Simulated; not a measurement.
# Au3In3Nd3, PBE: a self-consistent calculation at fixed positions

Program: an electronic-structure code (development build), plane waves with its own PAW datasets. The cell is a crystal's, with a point defect. It was generated, and needn't be a real material.

## Input

Lengths are in Å, energies in eV and positions fractional. Keys for the starting density, mixing and convergence are left out.

```yaml
crystal:
  lattice:
    - [3.925145, 6.543703, -0.21505]
    - [-4.180035, 6.690864, -0.377762]
    - [0.086932, -0.182858, 4.134037]
  atoms:
    - { symbol: Au, position: [0.995613, 0.998264, 0.470797] }
    - { symbol: In, position: [0.33759, 0.317712, 0.008642] }
    - { symbol: Au, position: [0.665604, 0.671867, 0.99614] }
    - { symbol: In, position: [0.256743, 0.751119, 0.978452] }
    - { symbol: In, position: [0.758933, 0.012522, 0.997397] }
    - { symbol: Au, position: [0.993724, 0.253338, 0.999593] }
    - { symbol: Nd, position: [0.589147, 0.405413, 0.481823] }
    - { symbol: Nd, position: [0.40814, 0.996811, 0.498623] }
    - { symbol: Nd, position: [0.012477, 0.58412, 0.471727] }
kpoints:
  mp_grid: { grid: [3, 3, 5], shift: [0.0, 0.0, 0.0] }
magnetization:
  spin_polarized: false
scf:
  occupations: { method: fermi_dirac }
  lower_state_search: "off"
hamiltonian:
  pseudopotentials: { kind: paw }
  xc: pbe
basis:
  ecutwfc: 420
```

## Result

- Free energy: -78234.3660 eV per cell, -8692.7073 eV per atom (its zero depends on the PAW datasets)
- Energy extrapolated to zero smearing: -78233.3949 eV per cell
- Valence electrons: 138
- k-points at the start of the run: 23
- Spin: not polarised

Electrons near each atom are the smooth valence density's integral over a sphere (radii in Å: Au 1.40, In 1.40, Nd 1.40). The spheres may overlap, only waves up to 11 Å⁻¹ are summed, and the values aren't ionic charges.

| Atom | Electrons |
|---|---|
| Au 1 | 17.96 |
| In 2 | 11.71 |
| Au 3 | 17.86 |
| In 4 | 11.51 |
| In 5 | 11.57 |
| Au 6 | 17.79 |
| Nd 7 | 11.53 |
| Nd 8 | 11.52 |
| Nd 9 | 11.50 |

Long-wave Fourier components of the smooth valence density, as the integral over the cell of the density times exp(-iG·r), in electrons:

| h k l | d, Å | Re | Im |
|---|---|---|---|
| 0 1 0 | 7.009 | 7.36 | -2.21 |
| 1 0 0 | 6.796 | 11.7 | 5.04 |
| 1 1 0 | 6.595 | 7.41 | -10.3 |
| 0 0 1 | 4.119 | 16.4 | -4.07 |
| 1 -1 0 | 4.048 | 15.8 | 7.16 |
| 1 2 0 | 3.921 | 15.4 | 1.83 |
| 2 1 0 | 3.809 | 17.5 | -2.93 |
| 0 1 -1 | 3.683 | -7.79 | -1.07 |
| 1 1 -1 | 3.640 | -11.6 | -9.56 |
| 1 0 -1 | 3.543 | -6.14 | 8.13 |
| 0 2 0 | 3.505 | 1.25 | -4.08 |
| 1 0 1 | 3.503 | -4.67 | 2.23 |
| 0 1 1 | 3.433 | -10.8 | -1.69 |
| 2 0 0 | 3.398 | 12.8 | -1.47 |

This state isn't known to be the ground state. Spin polarisation was switched off, and a magnetic state may lie much lower.
